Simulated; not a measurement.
# AuZn2, PBEsol: a self-consistent calculation at fixed positions

Program: an electronic-structure code (development build), plane waves with its own PAW datasets. The cell is a known structure type with other elements put in, at an estimated volume. It was generated, and needn't be a real material.

## Input

Lengths are in Å, energies in eV and positions fractional. Keys for the starting density, mixing and convergence are left out.

```yaml
crystal:
  lattice:
    - [0.0, 2.888802, 2.888802]
    - [2.888802, 0.0, 2.888802]
    - [2.888802, 2.888802, 0.0]
  atoms:
    - { symbol: Au, position: [0.0, 0.0, 0.0] }
    - { symbol: Zn, position: [0.25, 0.25, 0.25] }
    - { symbol: Zn, position: [0.75, 0.75, 0.75] }
kpoints:
  mp_grid: { grid: [5, 5, 5], shift: [0.0, 0.0, 0.0] }
magnetization:
  spin_polarized: false
scf:
  occupations: { method: fermi_dirac }
  lower_state_search: "off"
hamiltonian:
  pseudopotentials: { kind: paw }
  xc: pbesol
basis:
  ecutwfc: 420
```

## Result

- Free energy: -19568.9528 eV per cell, -6522.9843 eV per atom (its zero depends on the PAW datasets)
- Energy extrapolated to zero smearing: -19568.9114 eV per cell
- Valence electrons: 43
- k-points at the start of the run: 10
- Spin: not polarised

Electrons near each atom are the smooth valence density's integral over a sphere (radii in Å: Au 1.40, Zn 1.40). The spheres may overlap, only waves up to 11 Å⁻¹ are summed, and the values aren't ionic charges.

| Atom | Electrons |
|---|---|
| Au 1 | 18.19 |
| Zn 2 | 11.49 |
| Zn 3 | 11.49 |

Long-wave Fourier components of the smooth valence density, as its integral over the cell times exp(-iG·r), in electrons:

| h k l | d, Å | Re | Im |
|---|---|---|---|
| 0 0 1 | 3.336 | 12.7 | 0.00 |
| 0 1 0 | 3.336 | 12.7 | 0.00 |
| 1 0 0 | 3.336 | 12.7 | 0.00 |
| 1 1 1 | 3.336 | 12.7 | 0.00 |
| 0 1 1 | 2.889 | -5.18 | 0.00 |
| 1 0 1 | 2.889 | -5.18 | 0.00 |
| 1 1 0 | 2.889 | -5.18 | 0.00 |
| 0 1 -1 | 2.043 | 20.2 | 0.00 |
| 1 0 -1 | 2.043 | 20.2 | 0.00 |
| 1 1 2 | 2.043 | 20.2 | 0.00 |
| 1 2 1 | 2.043 | 20.2 | 0.00 |
| 1 -1 0 | 2.043 | 20.2 | 0.00 |
| 2 1 1 | 2.043 | 20.2 | 0.00 |
| 0 1 2 | 1.742 | 5.35 | 0.00 |

This state isn't known to be the ground state.
